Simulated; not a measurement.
# Y2Ge2Al2, a composed functional: a self-consistent calculation at fixed positions

Program: an electronic-structure code (development build), plane waves with its own PAW datasets. The cell is a known structure type with other elements put in, at an estimated volume. It was generated, and needn't be a real material.

## Input

Lengths are in Å, energies in eV and positions fractional. Keys for the starting density, mixing and convergence are left out.

```yaml
crystal:
  lattice:
    - [4.081461, 0.0, 0.0]
    - [2.04073, -5.260905, 0.0]
    - [0.0, 0.0, -5.832395]
  atoms:
    - { symbol: "Y", position: [0.3058, 0.3884, 0.75] }
    - { symbol: "Y", position: [0.6942, 0.6116, 0.25] }
    - { symbol: Ge, position: [0.5992, 0.8016, 0.75] }
    - { symbol: Ge, position: [0.4008, 0.1984, 0.25] }
    - { symbol: Al, position: [0.0, 0.0, 0.0] }
    - { symbol: Al, position: [0.0, 0.0, 0.5] }
kpoints:
  mp_grid: { grid: [3, 2, 2], shift: [0, 0, 0] }
magnetization:
  spin_polarized: false
scf:
  occupations: { method: fermi_dirac }
hamiltonian:
  pseudopotentials: { kind: paw }
  xc:
    exchange: pbe
    correlation: pbe
    exx: [{ coeff: 0.316, omega: 0.44 }, { coeff: 0.078 }]
basis:
  ecutwfc: 420
```

## Result

The hybrid ran on the mesh above. Its free energy and density were then corrected to a 5×4×3 mesh, by adding the change that a PBE run showed between the two meshes.

- Free energy: -17375.8086 eV per cell, -2895.9681 eV per atom (its zero depends on the PAW datasets)
- Valence electrons: 56
- k-points at the start of the run: 8
- Spin: not polarised

Electrons near each atom are the smooth valence density's integral over a sphere (radii in Å: Y 1.40, Ge 1.40, Al 1.40). The spheres may overlap, only waves up to 11 Å⁻¹ are summed, and the values aren't ionic charges.

| Atom | Electrons |
|---|---|
| Y 1 | 8.85 |
| Y 2 | 8.85 |
| Ge 3 | 13.14 |
| Ge 4 | 13.14 |
| Al 5 | 2.07 |
| Al 6 | 2.07 |

Long-wave Fourier components of the smooth valence density, as its integral over the cell times exp(-iG·r), in electrons:

| h k l | d, Å | Re | Im |
|---|---|---|---|
| 0 1 0 | 5.261 | -1.31 | 0.00 |
| 0 1 1 | 3.906 | -12.2 | 0.00 |
| 0 1 -1 | 3.906 | 12.2 | 0.00 |
| 1 0 0 | 3.805 | -20.2 | 0.00 |
| 1 1 0 | 3.805 | -20.2 | 0.00 |
| 1 0 1 | 3.187 | -1.36 | 0.00 |
| 1 0 -1 | 3.187 | 1.36 | 0.00 |
| 1 1 1 | 3.187 | 1.37 | 0.00 |
| 1 1 -1 | 3.187 | -1.37 | 0.00 |
| 0 0 2 | 2.916 | -28.3 | 0.00 |
| 1 2 0 | 2.660 | 13.5 | 0.00 |
| 1 -1 0 | 2.660 | 13.5 | 0.00 |
| 0 2 0 | 2.631 | -12.5 | 0.00 |
| 0 1 2 | 2.551 | 1.14 | 0.00 |

This state isn't known to be the ground state.
